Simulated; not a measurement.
# Ru2Na6Se4, a composed functional: a self-consistent calculation at fixed positions

Program: an electronic-structure code (development build), plane waves with its own PAW datasets. The cell is a known structure type with other elements put in, then strained and with its atoms displaced. It was generated, and needn't be a real material.

## Input

Lengths are in Å, energies in eV and positions fractional. Keys for the starting density, mixing and convergence are left out.

```yaml
crystal:
  lattice:
    - [-0.025188, 0.099453, 7.013205]
    - [6.354437, 0.037264, -0.023304]
    - [3.226553, 6.356457, -3.427534]
  atoms:
    - { symbol: Ru, position: [0.994358, 0.012257, 0.962842] }
    - { symbol: Ru, position: [0.528155, 0.986671, 0.002481] }
    - { symbol: Na, position: [0.226271, 0.501914, 0.041387] }
    - { symbol: Na, position: [0.741111, 0.512458, 0.968507] }
    - { symbol: Se, position: [0.148193, 0.175181, 0.261318] }
    - { symbol: Se, position: [0.861689, 0.834426, 0.744197] }
    - { symbol: Se, position: [0.340925, 0.350929, 0.726509] }
    - { symbol: Se, position: [0.601685, 0.609019, 0.24857] }
    - { symbol: Na, position: [0.454376, 0.687021, 0.474888] }
    - { symbol: Na, position: [0.99853, 0.185794, 0.56967] }
    - { symbol: Na, position: [0.521712, 0.241932, 0.497563] }
    - { symbol: Na, position: [0.976021, 0.725268, 0.482607] }
kpoints:
  mp_grid: { grid: [3, 3, 3], shift: [0.5, 0.5, 0.0] }
magnetization:
  spin_polarized: false
scf:
  occupations: { method: fermi_dirac, width: 0.1498 }
  lower_state_search: "off"
hamiltonian:
  pseudopotentials: { kind: paw }
  xc: { exchange: { rpw86: 0.13, slater: 0.87 }, correlation: lyp }
basis:
  ecutwfc: 420
```

## Result

- Free energy: -41698.3484 eV per cell, -3474.8624 eV per atom (its zero depends on the PAW datasets)
- Energy extrapolated to zero smearing: -41697.8190 eV per cell
- Valence electrons: 150
- k-points at the start of the run: 14
- Spin: not polarised

Electrons near each atom are the smooth valence density's integral over a sphere (radii in Å: Ru 1.40, Na 1.40, Se 1.40). The spheres may overlap, only waves up to 11 Å⁻¹ are summed, and the values aren't ionic charges.

| Atom | Electrons |
|---|---|
| Ru 1 | 14.79 |
| Ru 2 | 15.00 |
| Na 3 | 8.58 |
| Na 4 | 8.39 |
| Se 5 | 15.02 |
| Se 6 | 15.23 |
| Se 7 | 15.18 |
| Se 8 | 15.26 |
| Na 9 | 8.42 |
| Na 10 | 8.51 |
| Na 11 | 8.49 |
| Na 12 | 8.32 |

Long-wave Fourier components of the smooth valence density, as its integral over the cell times exp(-iG·r), in electrons:

| h k l | d, Å | Re | Im |
|---|---|---|---|
| 0 0 1 | 6.385 | 8.58 | 3.54 |
| 1 0 0 | 6.221 | -0.13 | -1.00 |
| 1 0 -1 | 6.073 | 7.05 | -6.21 |
| 0 1 1 | 5.716 | 13.5 | 11.5 |
| 0 1 0 | 5.662 | 4.91 | -2.21 |
| 1 -1 -1 | 4.726 | -10.3 | 0.99 |
| 1 1 0 | 4.691 | -7.00 | 2.71 |
| 1 1 1 | 3.831 | -46.1 | -5.70 |
| 1 -1 0 | 3.818 | 51.8 | 5.13 |
| 1 -1 -2 | 3.780 | -58.7 | -2.24 |
| 1 1 -1 | 3.731 | 34.1 | -1.30 |
| 1 0 1 | 3.686 | -4.27 | 14.2 |
| 1 0 -2 | 3.594 | 5.17 | 4.92 |
| 0 1 2 | 3.556 | 2.61 | 9.33 |

This state isn't known to be the ground state.
